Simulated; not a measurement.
# Ti2C2O6, PBE +U: a self-consistent calculation at fixed positions

Program: an electronic-structure code (development build), plane waves with its own PAW datasets. The cell is a known structure type with other elements put in, at an estimated volume. It was generated, and needn't be a real material.

## Input

Lengths are in Å, energies in eV and positions fractional. Keys for the starting density, mixing and convergence are left out.

```yaml
crystal:
  lattice:
    - [4.804649, 0.0, 0.0]
    - [-2.402325, 4.160949, 0.0]
    - [-2.402325, 1.38698, 5.11717]
  atoms:
    - { symbol: Ti, position: [0.0, 0.0, 0.0] }
    - { symbol: Ti, position: [0.5, 0.5, 0.5] }
    - { symbol: C, position: [0.25, 0.75, 0.75] }
    - { symbol: C, position: [0.75, 0.25, 0.25] }
    - { symbol: O, position: [0.9701, 0.4701, 0.75] }
    - { symbol: O, position: [0.5299, 0.75, 0.75] }
    - { symbol: O, position: [0.25, 0.0299, 0.75] }
    - { symbol: O, position: [0.0299, 0.5299, 0.25] }
    - { symbol: O, position: [0.4701, 0.25, 0.25] }
    - { symbol: O, position: [0.75, 0.9701, 0.25] }
kpoints:
  mp_grid: { grid: [5, 5, 4], shift: [0.5, 0.5, 0.5] }
magnetization:
  spin_polarized: true
scf:
  occupations: { method: fermi_dirac }
hamiltonian:
  pseudopotentials: { kind: paw }
  xc: pbe
  hubbard:
    projectors: atomic
    sites: [{ species: Ti, l: d, u_eff: 3.05 }]
    double_counting: amf
basis:
  ecutwfc: 420
```

## Result

- Free energy: -8909.2238 eV per cell, -890.9224 eV per atom (its zero depends on the PAW datasets)
- Energy extrapolated to zero smearing: -8909.2219 eV per cell
- Valence electrons: 68
- k-points at the start of the run: 30
- Spin: collinear, with every site's spin moment under 0.01 μB

Electrons near each atom are the smooth valence density's integral over a sphere (radii in Å: Ti 1.40, C 1.06, O 0.95). The spheres may overlap, only waves up to 11 Å⁻¹ are summed, and the values aren't ionic charges.

| Atom | Electrons |
|---|---|
| Ti 1 | 11.06 |
| Ti 2 | 11.06 |
| C 3 | 5.31 |
| C 4 | 5.31 |
| O 5 | 5.91 |
| O 6 | 5.91 |
| O 7 | 5.91 |
| O 8 | 5.91 |
| O 9 | 5.91 |
| O 10 | 5.91 |

Long-wave Fourier components of the smooth valence density, as its integral over the cell times exp(-iG·r), in electrons:

| h k l | d, Å | Re | Im |
|---|---|---|---|
| 0 1 1 | 3.658 | 5.77 | 0.00 |
| 1 0 -1 | 3.658 | 5.77 | 0.00 |
| 1 -1 0 | 3.658 | 5.75 | 0.00 |
| 1 0 1 | 2.821 | 23.2 | 0.00 |
| 1 -1 -2 | 2.821 | 23.2 | 0.00 |
| 0 1 -1 | 2.821 | 23.2 | 0.00 |
| 0 0 2 | 2.559 | -14.0 | 0.00 |
| 2 -1 -1 | 2.402 | 5.14 | 0.00 |
| 1 1 0 | 2.402 | 5.17 | 0.00 |
| 1 -2 -1 | 2.402 | 5.14 | 0.00 |
| 1 1 1 | 2.175 | 15.7 | 0.00 |
| 1 1 -1 | 2.175 | -15.7 | 0.00 |
| 1 -2 0 | 2.175 | 15.6 | 0.00 |
| 1 -2 -2 | 2.175 | -15.7 | 0.00 |

This state isn't known to be the ground state.
